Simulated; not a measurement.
# Ti2ZnSnS4, r2SCAN +U: a self-consistent calculation at fixed positions

Program: an electronic-structure code (development build), plane waves with its own PAW datasets. The cell is a known structure type with other elements put in, at an estimated volume. It was generated, and needn't be a real material.

## Input

Lengths are in Å, energies in eV and positions fractional. Keys for the starting density, mixing and convergence are left out.

```yaml
crystal:
  lattice:
    - [0.0, 5.4181621, 0.0]
    - [5.4181621, 0.0, 0.0]
    - [2.70908105, 2.70908105, -5.40878969]
  atoms:
    - { symbol: Ti, position: [0.0, 0.0, 0.0] }
    - { symbol: Ti, position: [0.75, 0.25, 0.5] }
    - { symbol: Zn, position: [0.25, 0.75, 0.5] }
    - { symbol: Sn, position: [0.5, 0.5, 0.0] }
    - { symbol: S, position: [0.37161, 0.88441, 0.74358] }
    - { symbol: S, position: [0.11559, 0.11519, 0.25642] }
    - { symbol: S, position: [0.88481, 0.37201, 0.74358] }
    - { symbol: S, position: [0.62799, 0.62839, 0.25642] }
kpoints:
  mp_grid: { grid: [4, 4, 4], shift: [0.0, 0.0, 0.0] }
magnetization:
  spin_polarized: true
scf:
  occupations: { method: tetrahedron }
hamiltonian:
  pseudopotentials: { kind: paw }
  xc: r2scan
  hubbard:
    projectors: all-electron-ortho-atomic
    sites: [{ species: Ti, l: d, u: 6.85, j: 0.42 }]
basis:
  ecutwfc: 500
```

## Result

- Free energy: -17994.2392 eV per cell, -2249.2799 eV per atom (its zero depends on the PAW datasets)
- Valence electrons: 74
- k-points at the start of the run: 14
- Spin: collinear
- Total spin moment of the cell: about 3.9 μB

Electrons near each atom are the smooth valence density's integral over a sphere (radii in Å: Ti 1.40, Zn 1.40, Sn 1.40, S 1.32). The spheres may overlap, only waves up to 11 Å⁻¹ are summed, and the values aren't ionic charges. The spin moments are the program's own, from other spheres that don't overlap.

| Atom | Electrons | Spin moment, μB |
|---|---|---|
| Ti 1 | 11.17 | 1.43 |
| Ti 2 | 11.16 | 1.43 |
| Zn 3 | 11.49 | 0.03 |
| Sn 4 | 12.58 | -0.02 |
| S 5 | 5.72 | -0.03 |
| S 6 | 5.72 | -0.03 |
| S 7 | 5.72 | -0.03 |
| S 8 | 5.72 | -0.03 |

Long-wave Fourier components of the smooth valence density, as its integral over the cell times exp(-iG·r), in electrons:

| h k l | d, Å | Re | Im |
|---|---|---|---|
| 0 0 1 | 5.409 | 0.14 | 0.00 |
| 0 1 0 | 4.845 | -0.88 | 0.64 |
| 0 1 1 | 4.845 | -0.88 | -0.64 |
| 1 0 0 | 4.845 | -0.88 | -0.64 |
| 1 0 1 | 4.845 | -0.88 | 0.64 |
| 1 1 1 | 3.831 | 0.40 | 0.00 |
| 1 -1 0 | 3.831 | 0.40 | 0.00 |
| 1 1 0 | 3.126 | 32.1 | -11.7 |
| 1 1 2 | 3.126 | 32.1 | 11.7 |
| 1 -1 1 | 3.126 | 32.1 | -11.7 |
| 1 -1 -1 | 3.126 | 32.1 | 11.7 |
| 0 1 2 | 3.002 | -1.16 | 1.03 |
| 0 1 -1 | 3.002 | -1.16 | -1.03 |
| 1 0 2 | 3.002 | -1.16 | -1.03 |

This state isn't known to be the ground state.
